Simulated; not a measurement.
# TlGa, a composed functional: a self-consistent calculation at fixed positions

Program: an electronic-structure code (development build), plane waves with its own PAW datasets. The cell is a known structure type with other elements put in, then strained and with its atoms displaced. It was generated, and needn't be a real material.

## Input

Lengths are in Å, energies in eV and positions fractional. Keys for the starting density, mixing and convergence are left out.

```yaml
crystal:
  lattice:
    - [3.739951, -0.026792, -0.015391]
    - [-0.026792, 3.502321, 0.018237]
    - [-0.015391, 0.018237, 3.664268]
  atoms:
    - { symbol: Tl, position: [0.949764, 0.988415, 0.970195] }
    - { symbol: Ga, position: [0.45217, 0.56103, 0.450675] }
kpoints:
  mp_grid: { grid: [5, 5, 5], shift: [0.0, 0.0, 0.0] }
magnetization:
  spin_polarized: false
scf:
  occupations: { method: gaussian, width: 0.034 }
  lower_state_search: "off"
hamiltonian:
  pseudopotentials: { kind: paw }
  xc: { exchange: r2scan, correlation: pbe }
basis:
  ecutwfc: 500
```

## Result

- Free energy: -15245.7271 eV per cell, -7622.8635 eV per atom (its zero depends on the PAW datasets)
- Energy extrapolated to zero smearing: -15245.7263 eV per cell
- Valence electrons: 26
- k-points at the start of the run: 63
- Spin: not polarised

Electrons near each atom are the smooth valence density's integral over a sphere (radii in Å: Tl 1.40, Ga 1.40). The spheres may overlap, only waves up to 11 Å⁻¹ are summed, and the values aren't ionic charges.

| Atom | Electrons |
|---|---|
| Tl 1 | 11.27 |
| Ga 2 | 11.73 |

Long-wave Fourier components of the smooth valence density, as its integral over the cell times exp(-iG·r), in electrons:

| h k l | d, Å | Re | Im |
|---|---|---|---|
| 1 0 0 | 3.740 | -1.57 | -0.36 |
| 0 0 1 | 3.664 | -1.33 | -1.49 |
| 0 1 0 | 3.502 | -1.06 | 4.23 |
| 1 0 -1 | 2.628 | 14.2 | 0.68 |
| 1 0 1 | 2.607 | 12.0 | 7.59 |
| 1 -1 0 | 2.575 | 12.0 | 6.61 |
| 0 1 1 | 2.545 | 13.7 | 0.85 |
| 1 1 0 | 2.538 | 13.3 | 1.45 |
| 0 1 -1 | 2.519 | 11.8 | -5.84 |
| 1 -1 -1 | 2.120 | -2.49 | -2.41 |
| 1 -1 1 | 2.094 | -0.13 | -4.27 |
| 1 1 1 | 2.088 | -3.50 | 0.65 |
| 1 1 -1 | 2.084 | -2.55 | 3.56 |
| 2 0 0 | 1.870 | 8.13 | 5.70 |

This state isn't known to be the ground state.
